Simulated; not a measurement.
# Ge4Te4, r2SCAN: a self-consistent calculation at fixed positions

Program: an electronic-structure code (development build), plane waves with its own PAW datasets. The cell matches entry 2108392 of the Crystallography Open Database, at 0.984 times its volume per atom.

## Input

Lengths are in Å, energies in eV and positions fractional. Keys for the starting density, mixing and convergence are left out.

```yaml
crystal:
  lattice:
    - [7.328124, 0.0, 0.0]
    - [0.0, 3.903129, 0.0]
    - [0.0, 0.0, 5.666393]
  atoms:
    - { symbol: Ge, position: [0.0703, 0.25, 0.8267] }
    - { symbol: Ge, position: [0.4297, 0.75, 0.3267] }
    - { symbol: Ge, position: [0.5703, 0.25, 0.6733] }
    - { symbol: Ge, position: [0.9297, 0.75, 0.1733] }
    - { symbol: Te, position: [0.1716, 0.25, 0.37428] }
    - { symbol: Te, position: [0.3284, 0.75, 0.87428] }
    - { symbol: Te, position: [0.6716, 0.25, 0.12572] }
    - { symbol: Te, position: [0.8284, 0.75, 0.62572] }
kpoints:
  mp_grid: { grid: [3, 5, 3], shift: [0.0, 0.5, 0.0] }
magnetization:
  spin_polarized: false
scf:
  occupations: { method: fermi_dirac }
  lower_state_search: "off"
hamiltonian:
  pseudopotentials: { kind: paw }
  xc: r2scan
basis:
  ecutwfc: 500
```

## Result

- Free energy: -45187.7357 eV per cell, -5648.4670 eV per atom (its zero depends on the PAW datasets)
- Energy extrapolated to zero smearing: -45187.7194 eV per cell
- Valence electrons: 120
- k-points at the start of the run: 12
- Spin: not polarised

Electrons near each atom are the smooth valence density's integral over a sphere (radii in Å: Ge 1.40, Te 1.40). The spheres may overlap, only waves up to 11 Å⁻¹ are summed, and the values aren't ionic charges.

| Atom | Electrons |
|---|---|
| Ge 1 | 13.00 |
| Ge 2 | 13.00 |
| Ge 3 | 13.00 |
| Ge 4 | 13.00 |
| Te 5 | 14.27 |
| Te 6 | 14.27 |
| Te 7 | 14.27 |
| Te 8 | 14.27 |

Long-wave Fourier components of the smooth valence density, as its integral over the cell times exp(-iG·r), in electrons:

| h k l | d, Å | Re | Im |
|---|---|---|---|
| 1 0 1 | 4.483 | 3.08 | 0.00 |
| 1 0 -1 | 4.483 | 3.08 | 0.00 |
| 2 0 0 | 3.664 | 2.95 | 0.00 |
| 0 1 1 | 3.214 | 7.22 | 0.00 |
| 0 1 -1 | 3.214 | -7.22 | 0.00 |
| 2 0 1 | 3.077 | 4.04 | 0.00 |
| 2 0 -1 | 3.077 | -4.04 | 0.00 |
| 1 1 1 | 2.944 | 15.4 | 0.00 |
| 1 1 -1 | 2.944 | 15.4 | 0.00 |
| 1 -1 1 | 2.944 | -15.4 | 0.00 |
| 1 -1 -1 | 2.944 | -15.4 | 0.00 |
| 0 0 2 | 2.833 | -21.6 | 0.00 |
| 2 1 0 | 2.671 | -55.9 | 0.00 |
| 2 -1 0 | 2.671 | 55.9 | 0.00 |

This state isn't known to be the ground state.
